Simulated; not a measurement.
# KAuF6, r2SCAN: a self-consistent calculation at fixed positions

Program: an electronic-structure code (development build), plane waves with its own PAW datasets. The cell is strained, with displaced atoms. It was generated, and needn't be a real material.

## Input

Lengths are in Å, energies in eV and positions fractional. Keys for the starting density, mixing and convergence are left out.

```yaml
crystal:
  lattice:
    - [3.812695, 2.320541, 2.530419]
    - [-3.737607, 2.177416, 2.542017]
    - [-0.086406, -4.436259, 2.481464]
  atoms:
    - { symbol: K, position: [0.505023, 0.508835, 0.502181] }
    - { symbol: Au, position: [0.002741, 0.008708, 0.005359] }
    - { symbol: F, position: [0.269453, 0.275847, 0.948848] }
    - { symbol: F, position: [0.946441, 0.275352, 0.279764] }
    - { symbol: F, position: [0.276328, 0.945415, 0.268297] }
    - { symbol: F, position: [0.043982, 0.720795, 0.730468] }
    - { symbol: F, position: [0.726471, 0.708218, 0.056373] }
    - { symbol: F, position: [0.723827, 0.048566, 0.730094] }
kpoints:
  mp_grid: { grid: [4, 4, 4], shift: [0.0, 0.5, 0.5] }
magnetization:
  spin_polarized: false
scf:
  occupations: { method: fermi_dirac }
  lower_state_search: "off"
hamiltonian:
  pseudopotentials: { kind: paw }
  xc: r2scan
basis:
  ecutwfc: 500
```

## Result

- Free energy: -19560.1996 eV per cell, -2445.0249 eV per atom (its zero depends on the PAW datasets)
- Energy extrapolated to zero smearing: -19560.1996 eV per cell
- Valence electrons: 70
- k-points at the start of the run: 32
- Spin: not polarised

Electrons near each atom are the smooth valence density's integral over a sphere (radii in Å: K 1.40, Au 1.40, F 0.96). The spheres may overlap, only waves up to 11 Å⁻¹ are summed, and the values aren't ionic charges.

| Atom | Electrons |
|---|---|
| K 1 | 7.79 |
| Au 2 | 18.73 |
| F 3 | 6.69 |
| F 4 | 6.70 |
| F 5 | 6.74 |
| F 6 | 6.68 |
| F 7 | 6.64 |
| F 8 | 6.73 |

Long-wave Fourier components of the smooth valence density, as the integral over the cell of the density times exp(-iG·r), in electrons:

| h k l | d, Å | Re | Im |
|---|---|---|---|
| 1 0 0 | 5.016 | 16.7 | 0.34 |
| 0 0 1 | 4.964 | 16.9 | -0.55 |
| 0 1 0 | 4.939 | 15.5 | -0.33 |
| 1 0 -1 | 3.900 | 20.8 | -0.43 |
| 0 1 -1 | 3.774 | 19.8 | -0.47 |
| 1 -1 0 | 3.773 | 20.0 | 0.20 |
| 1 1 0 | 3.311 | 10.2 | -1.92 |
| 0 1 1 | 3.280 | 10.4 | -1.10 |
| 1 0 1 | 3.246 | 10.5 | -0.90 |
| 1 1 -1 | 3.074 | 18.9 | 0.16 |
| 1 -1 -1 | 3.049 | 18.2 | -0.28 |
| 1 -1 1 | 2.961 | 17.3 | -0.55 |
| 1 1 1 | 2.518 | -24.0 | -1.38 |
| 2 0 0 | 2.508 | 2.97 | -0.36 |

This state isn't known to be the ground state.
